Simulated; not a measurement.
# Lu7S16Mg4, r2SCAN: a self-consistent calculation at fixed positions

Program: an electronic-structure code (development build), plane waves with its own PAW datasets. The cell is a crystal's, with a point defect. It was generated, and needn't be a real material.

## Input

Lengths are in Å, energies in eV and positions fractional. Keys for the starting density, mixing and convergence are left out.

```yaml
crystal:
  lattice:
    - [-5.417585, 11.209054, 5.626677]
    - [5.352097, -0.028379, 5.617946]
    - [5.223643, 5.457519, 0.100075]
  atoms:
    - { symbol: Lu, position: [0.319137, 0.92587, 0.627046] }
    - { symbol: Lu, position: [0.062786, 0.701239, 0.625714] }
    - { symbol: Lu, position: [0.559332, 0.16945, 0.638181] }
    - { symbol: Lu, position: [0.312167, 0.919009, 0.121042] }
    - { symbol: Lu, position: [0.818797, 0.462071, 0.110448] }
    - { symbol: Lu, position: [0.311478, 0.429794, 0.631428] }
    - { symbol: Lu, position: [0.822306, 0.920816, 0.633069] }
    - { symbol: S, position: [0.179238, 0.563055, 0.365604] }
    - { symbol: S, position: [0.697843, 0.062698, 0.379873] }
    - { symbol: S, position: [0.178527, 0.042503, 0.883197] }
    - { symbol: S, position: [0.689425, 0.560637, 0.890341] }
    - { symbol: S, position: [0.185978, 0.558857, 0.888773] }
    - { symbol: S, position: [0.682086, 0.059407, 0.879699] }
    - { symbol: S, position: [0.426317, 0.814075, 0.874569] }
    - { symbol: S, position: [0.943972, 0.297146, 0.891028] }
    - { symbol: S, position: [0.436038, 0.820707, 0.357257] }
    - { symbol: S, position: [0.93321, 0.309023, 0.363195] }
    - { symbol: S, position: [0.426703, 0.336218, 0.855455] }
    - { symbol: S, position: [0.930208, 0.817848, 0.858592] }
    - { symbol: S, position: [0.181943, 0.061322, 0.372338] }
    - { symbol: S, position: [0.684757, 0.539887, 0.394154] }
    - { symbol: S, position: [0.434718, 0.306414, 0.372077] }
    - { symbol: S, position: [0.92165, 0.819305, 0.378336] }
    - { symbol: Mg, position: [0.006398, 0.996753, 0.997183] }
    - { symbol: Mg, position: [0.50176, 0.485273, 0.006637] }
    - { symbol: Mg, position: [0.123669, 0.371798, 0.248543] }
    - { symbol: Mg, position: [0.633595, 0.858702, 0.257365] }
kpoints:
  mp_grid: { grid: [2, 3, 3], shift: [0.5, 0.5, 0.0] }
magnetization:
  spin_polarized: false
scf:
  occupations: { method: fermi_dirac }
  lower_state_search: "off"
hamiltonian:
  pseudopotentials: { kind: paw }
  xc: r2scan
total_charge: 1
basis:
  ecutwfc: 500
```

## Result

- Free energy: -125457.4312 eV per cell, -4646.5715 eV per atom (its zero depends on the PAW datasets)
- Energy extrapolated to zero smearing: -125457.1664 eV per cell
- Valence electrons: 310
- k-points at the start of the run: 9
- Spin: not polarised

Electrons near each atom are the smooth valence density's integral over a sphere (radii in Å: Lu 1.40, S 1.32, Mg 1.40). The spheres may overlap, only waves up to 11 Å⁻¹ are summed, and the values aren't ionic charges.

| Atom | Electrons |
|---|---|
| Lu 1 | 22.80 |
| Lu 2 | 22.74 |
| Lu 3 | 22.74 |
| Lu 4 | 22.82 |
| Lu 5 | 22.82 |
| Lu 6 | 22.76 |
| Lu 7 | 22.96 |
| S 8 | 5.40 |
| S 9 | 5.35 |
| S 10 | 5.43 |
| S 11 | 5.24 |
| S 12 | 5.45 |
| S 13 | 5.26 |
| S 14 | 5.53 |
| S 15 | 5.21 |
| S 16 | 5.41 |
| S 17 | 5.21 |
| S 18 | 5.44 |
| S 19 | 5.58 |
| S 20 | 5.39 |
| S 21 | 5.28 |
| S 22 | 5.45 |
| S 23 | 5.33 |
| Mg 24 | 9.32 |
| Mg 25 | 9.12 |
| Mg 26 | 9.34 |
| Mg 27 | 9.07 |

Long-wave Fourier components of the smooth valence density, as its integral over the cell times exp(-iG·r), in electrons:

| h k l | d, Å | Re | Im |
|---|---|---|---|
| 1 0 0 | 12.752 | -6.51 | -23.2 |
| 0 1 0 | 6.700 | 21.7 | 18.2 |
| 1 0 1 | 6.553 | 20.6 | 6.55 |
| 0 1 1 | 6.436 | -24.0 | 12.7 |
| 2 0 0 | 6.376 | -27.0 | 34.6 |
| 1 -1 0 | 6.375 | -26.0 | -31.5 |
| 1 1 1 | 6.324 | -62.4 | -61.3 |
| 0 0 1 | 6.173 | -24.2 | 33.1 |
| 1 1 0 | 5.569 | -2.17 | 22.1 |
| 2 0 1 | 5.535 | -6.32 | 21.7 |
| 1 -1 -1 | 5.302 | -6.03 | -21.4 |
| 2 1 1 | 5.118 | 0.97 | -22.2 |
| 2 -1 0 | 5.048 | 3.79 | 23.4 |
| 1 0 -1 | 4.909 | -6.98 | 19.9 |

This state isn't known to be the ground state.
